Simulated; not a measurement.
# Bi4Th2, PBE: a self-consistent calculation at fixed positions

Program: an electronic-structure code (development build), plane waves with its own PAW datasets. The cell is strained, with displaced atoms. It was generated, and needn't be a real material.

## Input

Lengths are in Å, energies in eV and positions fractional. Keys for the starting density, mixing and convergence are left out.

```yaml
crystal:
  lattice:
    - [4.663363, 0.040477, -0.01045]
    - [0.040477, 4.388271, 0.019282]
    - [-0.02163, 0.039912, 9.464657]
  atoms:
    - { symbol: Bi, position: [0.998809, 0.997497, 0.004274] }
    - { symbol: Bi, position: [0.496552, 0.492154, 0.005288] }
    - { symbol: Bi, position: [0.528523, 0.981519, 0.636072] }
    - { symbol: Bi, position: [0.990667, 0.49162, 0.368003] }
    - { symbol: Th, position: [0.516475, 0.001201, 0.284884] }
    - { symbol: Th, position: [0.974318, 0.493696, 0.718456] }
kpoints:
  mp_grid: { grid: [4, 4, 2], shift: [0.0, 0.5, 0.5] }
magnetization:
  spin_polarized: false
scf:
  occupations: { method: gaussian, width: 0.2292 }
  lower_state_search: "off"
hamiltonian:
  pseudopotentials: { kind: paw }
  xc: pbe
basis:
  ecutwfc: 420
```

## Result

- Free energy: -76056.5041 eV per cell, -12676.0840 eV per atom (its zero depends on the PAW datasets)
- Energy extrapolated to zero smearing: -76056.4736 eV per cell
- Valence electrons: 84
- k-points at the start of the run: 16
- Spin: not polarised

Electrons near each atom are the smooth valence density's integral over a sphere (radii in Å: Bi 1.40, Th 1.40). The spheres may overlap, only waves up to 11 Å⁻¹ are summed, and the values aren't ionic charges.

| Atom | Electrons |
|---|---|
| Bi 1 | 12.90 |
| Bi 2 | 12.90 |
| Bi 3 | 13.03 |
| Bi 4 | 13.01 |
| Th 5 | 8.49 |
| Th 6 | 8.49 |

Long-wave Fourier components of the smooth valence density, as the integral over the cell of the density times exp(-iG·r), in electrons:

| h k l | d, Å | Re | Im |
|---|---|---|---|
| 0 0 1 | 9.464 | 4.86 | -0.56 |
| 0 0 2 | 4.732 | 6.68 | -1.01 |
| 1 0 0 | 4.663 | 0.10 | 4.44 |
| 0 1 0 | 4.388 | -0.04 | 0.01 |
| 1 0 -1 | 4.190 | 1.18 | 1.13 |
| 1 0 1 | 4.175 | -1.50 | -5.46 |
| 0 1 1 | 3.994 | -1.00 | 2.88 |
| 0 1 -1 | 3.968 | 1.25 | -4.31 |
| 1 0 -2 | 3.329 | -0.73 | -15.4 |
| 1 0 2 | 3.314 | 1.52 | 12.3 |
| 0 1 2 | 3.231 | 1.02 | -13.5 |
| 1 1 0 | 3.224 | -8.48 | 0.01 |
| 0 1 -2 | 3.204 | -1.70 | 13.0 |
| 1 -1 0 | 3.167 | -7.87 | 1.97 |

This state isn't known to be the ground state.
